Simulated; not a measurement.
# AgZn2Au, a composed functional: a self-consistent calculation at fixed positions

Program: an electronic-structure code (development build), plane waves with its own PAW datasets. The cell is a known structure type with other elements put in, at an estimated volume. It was generated, and needn't be a real material.

## Input

Lengths are in Å, energies in eV and positions fractional. Keys for the starting density, mixing and convergence are left out.

```yaml
crystal:
  lattice:
    - [0.0, 3.074002, 3.074002]
    - [3.074002, 0.0, 3.074002]
    - [3.074002, 3.074002, 0.0]
  atoms:
    - { symbol: Ag, position: [0.0, 0.0, 0.0] }
    - { symbol: Zn, position: [0.25, 0.25, 0.25] }
    - { symbol: Zn, position: [0.75, 0.75, 0.75] }
    - { symbol: Au, position: [0.5, 0.5, 0.5] }
kpoints:
  mp_grid: { grid: [5, 5, 5], shift: [0.0, 0.0, 0.0] }
magnetization:
  spin_polarized: false
scf:
  occupations: { method: fermi_dirac }
  lower_state_search: "off"
hamiltonian:
  pseudopotentials: { kind: paw }
  xc:
    exchange: { pbe: { weight: 1.0, kappa: 0.494, mu: 0.2204 } }
    correlation: pbe
basis:
  ecutwfc: 420
```

## Result

- Free energy: -27343.4590 eV per cell, -6835.8648 eV per atom (its zero depends on the PAW datasets)
- Energy extrapolated to zero smearing: -27343.4382 eV per cell
- Valence electrons: 62
- k-points at the start of the run: 10
- Spin: not polarised

Electrons near each atom are the smooth valence density's integral over a sphere (radii in Å: Ag 1.40, Zn 1.40, Au 1.40). The spheres may overlap, only waves up to 11 Å⁻¹ are summed, and the values aren't ionic charges.

| Atom | Electrons |
|---|---|
| Ag 1 | 18.35 |
| Zn 2 | 11.43 |
| Zn 3 | 11.43 |
| Au 4 | 18.10 |

Long-wave Fourier components of the smooth valence density, as its integral over the cell times exp(-iG·r), in electrons:

| h k l | d, Å | Re | Im |
|---|---|---|---|
| 0 0 1 | 3.550 | 0.72 | 0.00 |
| 0 1 0 | 3.550 | 0.72 | 0.00 |
| 1 0 0 | 3.550 | 0.72 | 0.00 |
| 1 1 1 | 3.550 | 0.72 | 0.00 |
| 0 1 1 | 3.074 | 7.70 | 0.00 |
| 1 0 1 | 3.074 | 7.70 | 0.00 |
| 1 1 0 | 3.074 | 7.70 | 0.00 |
| 0 1 -1 | 2.174 | 30.8 | 0.00 |
| 1 0 -1 | 2.174 | 30.8 | 0.00 |
| 1 1 2 | 2.174 | 30.8 | 0.00 |
| 1 -1 0 | 2.174 | 30.8 | 0.00 |
| 1 2 1 | 2.174 | 30.8 | 0.00 |
| 2 1 1 | 2.174 | 30.8 | 0.00 |
| 0 1 2 | 1.854 | 1.35 | 0.00 |

This state isn't known to be the ground state.
